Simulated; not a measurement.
# Fe2Ti2O6, PBE +U: a self-consistent calculation at fixed positions

Program: an electronic-structure code (development build), plane waves with its own PAW datasets. The cell matches entry 9006335 of the Crystallography Open Database, at 1.013 times its volume per atom.

## Input

Lengths are in Å, energies in eV and positions fractional. Keys for the starting density, mixing and convergence are left out.

```yaml
crystal:
  lattice:
    - [2.57272673, 1.4853636, 4.60652733]
    - [-2.57272673, 1.4853636, 4.60652733]
    - [0.0, -2.9707272, 4.60652733]
  atoms:
    - { symbol: Fe, position: [0.2871, 0.2871, 0.2871], spin: 4.0 }
    - { symbol: Fe, position: [0.7871, 0.7871, 0.7871], spin: -4.0 }
    - { symbol: Ti, position: [0.0, 0.0, 0.0], spin: 1.0 }
    - { symbol: Ti, position: [0.5, 0.5, 0.5], spin: -1.0 }
    - { symbol: O, position: [0.109, 0.3638, 0.7195] }
    - { symbol: O, position: [0.7195, 0.109, 0.3638] }
    - { symbol: O, position: [0.3638, 0.7195, 0.109] }
    - { symbol: O, position: [0.2195, 0.8638, 0.609] }
    - { symbol: O, position: [0.8638, 0.609, 0.2195] }
    - { symbol: O, position: [0.609, 0.2195, 0.8638] }
kpoints:
  mp_grid: { grid: [4, 4, 4], shift: [0.5, 0.5, 0.5] }
magnetization:
  spin_polarized: true
scf:
  occupations: { method: fermi_dirac }
hamiltonian:
  pseudopotentials: { kind: paw }
  xc: pbe
  hubbard:
    projectors: all-electron-ortho-atomic
    sites: [{ species: Fe, l: d, u: 7.55, j: 0.64 }]
basis:
  ecutwfc: 420
```

## Result

- Free energy: -17368.7646 eV per cell, -1736.8765 eV per atom (its zero depends on the PAW datasets)
- Energy extrapolated to zero smearing: -17368.7646 eV per cell
- Valence electrons: 92
- k-points at the start of the run: 32 (the crystal's symmetry wasn't imposed)
- Spin: collinear
- Total spin moment of the cell: about 0.0 μB

Electrons near each atom are the smooth valence density's integral over a sphere (radii in Å: Fe 1.40, Ti 1.40, O 0.95). The spheres may overlap, only waves up to 11 Å⁻¹ are summed, and the values aren't ionic charges. The spin moments are the program's own, from other spheres that don't overlap.

| Atom | Electrons | Spin moment, μB |
|---|---|---|
| Fe 1 | 15.44 | 3.43 |
| Fe 2 | 15.44 | -3.43 |
| Ti 3 | 11.84 | -0.02 |
| Ti 4 | 11.84 | 0.02 |
| O 5 | 5.75 | 0.01 |
| O 6 | 5.75 | 0.00 |
| O 7 | 5.75 | 0.00 |
| O 8 | 5.76 | 0.00 |
| O 9 | 5.75 | -0.01 |
| O 10 | 5.75 | 0.00 |

Long-wave Fourier components of the smooth valence density, as its integral over the cell times exp(-iG·r), in electrons:

| h k l | d, Å | Re | Im |
|---|---|---|---|
| 0 1 1 | 3.745 | -2.18 | 13.3 |
| 1 0 1 | 3.745 | -2.18 | 13.3 |
| 1 1 0 | 3.745 | -2.24 | 13.3 |
| 1 2 1 | 2.730 | 22.5 | -17.8 |
| 2 1 1 | 2.730 | 22.5 | -17.8 |
| 1 1 2 | 2.730 | 22.6 | -17.9 |
| 1 -1 0 | 2.573 | 21.8 | 0.00 |
| 0 1 -1 | 2.573 | 22.0 | 0.00 |
| 1 0 -1 | 2.573 | 22.0 | 0.00 |
| 1 2 2 | 2.349 | 0.01 | -0.02 |
| 2 1 2 | 2.349 | -0.01 | 0.02 |
| 2 2 2 | 2.303 | -8.10 | 4.24 |
| 0 2 1 | 2.246 | -15.9 | -6.07 |
| 2 0 1 | 2.246 | 15.9 | 6.07 |

This state isn't known to be the ground state.
